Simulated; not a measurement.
# Cs6Sb3Ag3Cl18, r2SCAN: a self-consistent calculation at fixed positions

Program: an electronic-structure code (development build), plane waves with its own PAW datasets. The cell is a slab in vacuum. It was generated, and needn't be a real material.

## Input

Lengths are in Å, energies in eV and positions fractional. Keys for the starting density, mixing and convergence are left out.

```yaml
crystal:
  lattice:
    - [7.453276, 0.0, 0.0]
    - [3.542714, 6.632168, 0.0]
    - [0.0, 0.0, 33.47672337]
  atoms:
    - { symbol: Cs, position: [0.507641, 0.566768, 0.38616939] }
    - { symbol: Cs, position: [0.815162, 0.932233, 0.5692531] }
    - { symbol: Cs, position: [0.139914, 0.295667, 0.74240398] }
    - { symbol: Cs, position: [0.853259, 0.890543, 0.29544654] }
    - { symbol: Cs, position: [0.187085, 0.245561, 0.47677638] }
    - { symbol: Cs, position: [0.468087, 0.618024, 0.65641934] }
    - { symbol: Sb, position: [0.206811, 0.219906, 0.33898906] }
    - { symbol: Sb, position: [0.501892, 0.58945, 0.5219498] }
    - { symbol: Sb, position: [0.7957, 0.962184, 0.69609231] }
    - { symbol: Ag, position: [0.54336, 0.534489, 0.25390777] }
    - { symbol: Ag, position: [0.860474, 0.906637, 0.43005481] }
    - { symbol: Ag, position: [0.163191, 0.273296, 0.61162979] }
    - { symbol: Cl, position: [0.352465, 0.400998, 0.29674165] }
    - { symbol: Cl, position: [0.660191, 0.759207, 0.47704359] }
    - { symbol: Cl, position: [0.977672, 0.114163, 0.66016908] }
    - { symbol: Cl, position: [0.028041, 0.560355, 0.38515806] }
    - { symbol: Cl, position: [0.306746, 0.933412, 0.5677499] }
    - { symbol: Cl, position: [0.641614, 0.28448, 0.74203192] }
    - { symbol: Cl, position: [0.020075, 0.080104, 0.38032841] }
    - { symbol: Cl, position: [0.318618, 0.441772, 0.56606303] }
    - { symbol: Cl, position: [0.636333, 0.820812, 0.74609224] }
    - { symbol: Cl, position: [0.371826, 0.895079, 0.29636959] }
    - { symbol: Cl, position: [0.682796, 0.244662, 0.47690407] }
    - { symbol: Cl, position: [0.972289, 0.621817, 0.65275946] }
    - { symbol: Cl, position: [0.518115, 0.053244, 0.38402534] }
    - { symbol: Cl, position: [0.826105, 0.436147, 0.56643587] }
    - { symbol: Cl, position: [0.125127, 0.807073, 0.74600316] }
    - { symbol: Cl, position: [0.873852, 0.385268, 0.30072944] }
    - { symbol: Cl, position: [0.179154, 0.742561, 0.47212408] }
    - { symbol: Cl, position: [0.482813, 0.111228, 0.65741097] }
kpoints:
  mp_grid: { grid: [3, 3, 1], shift: [0.0, 0.0, 0.0] }
magnetization:
  spin_polarized: false
scf:
  occupations: { method: fermi_dirac }
  lower_state_search: "off"
hamiltonian:
  pseudopotentials: { kind: paw }
  xc: r2scan
efield:
  axis: 3
  dipole_correction: true
basis:
  ecutwfc: 500
```

## Result

- Free energy: -95970.2900 eV per cell, -3199.0097 eV per atom (its zero depends on the PAW datasets)
- Energy extrapolated to zero smearing: -95970.2082 eV per cell
- Valence electrons: 282
- k-points at the start of the run: 5
- Spin: not polarised

Electrons near each atom are the smooth valence density's integral over a sphere (radii in Å: Cs 1.40, Sb 1.40, Ag 1.40, Cl 1.28). The spheres may overlap, only waves up to 11 Å⁻¹ are summed, and the values aren't ionic charges.

| Atom | Electrons |
|---|---|
| Cs 1 | 6.68 |
| Cs 2 | 6.68 |
| Cs 3 | 6.67 |
| Cs 4 | 6.67 |
| Cs 5 | 6.67 |
| Cs 6 | 6.67 |
| Sb 7 | 12.92 |
| Sb 8 | 12.78 |
| Sb 9 | 12.90 |
| Ag 10 | 17.87 |
| Ag 11 | 17.90 |
| Ag 12 | 17.93 |
| Cl 13 | 6.27 |
| Cl 14 | 6.23 |
| Cl 15 | 6.27 |
| Cl 16 | 6.21 |
| Cl 17 | 6.21 |
| Cl 18 | 6.18 |
| Cl 19 | 6.26 |
| Cl 20 | 6.25 |
| Cl 21 | 6.19 |
| Cl 22 | 6.23 |
| Cl 23 | 6.21 |
| Cl 24 | 6.23 |
| Cl 25 | 6.25 |
| Cl 26 | 6.23 |
| Cl 27 | 6.16 |
| Cl 28 | 6.25 |
| Cl 29 | 6.24 |
| Cl 30 | 6.30 |

Long-wave Fourier components of the smooth valence density, as its integral over the cell times exp(-iG·r), in electrons:

| h k l | d, Å | Re | Im |
|---|---|---|---|
| 0 0 1 | 33.477 | -165 | 2.79 |
| 0 0 2 | 16.738 | -21.5 | 0.10 |
| 0 0 3 | 11.159 | 54.7 | -0.67 |
| 0 0 4 | 8.369 | 14.3 | -1.71 |
| 0 0 5 | 6.695 | -21.4 | -3.93 |
| 0 1 0 | 6.632 | 1.07 | -6.19 |
| 1 0 0 | 6.574 | -2.30 | 1.89 |
| 0 1 1 | 6.506 | -0.24 | 21.8 |
| 0 1 -1 | 6.506 | -9.68 | -16.3 |
| 1 0 1 | 6.451 | -9.09 | 19.5 |
| 1 0 -1 | 6.451 | -3.12 | -14.2 |
| 1 1 0 | 6.420 | -0.34 | 3.82 |
| 1 1 1 | 6.305 | -7.89 | -18.0 |
| 1 1 -1 | 6.305 | 19.2 | 9.03 |

This state isn't known to be the ground state.
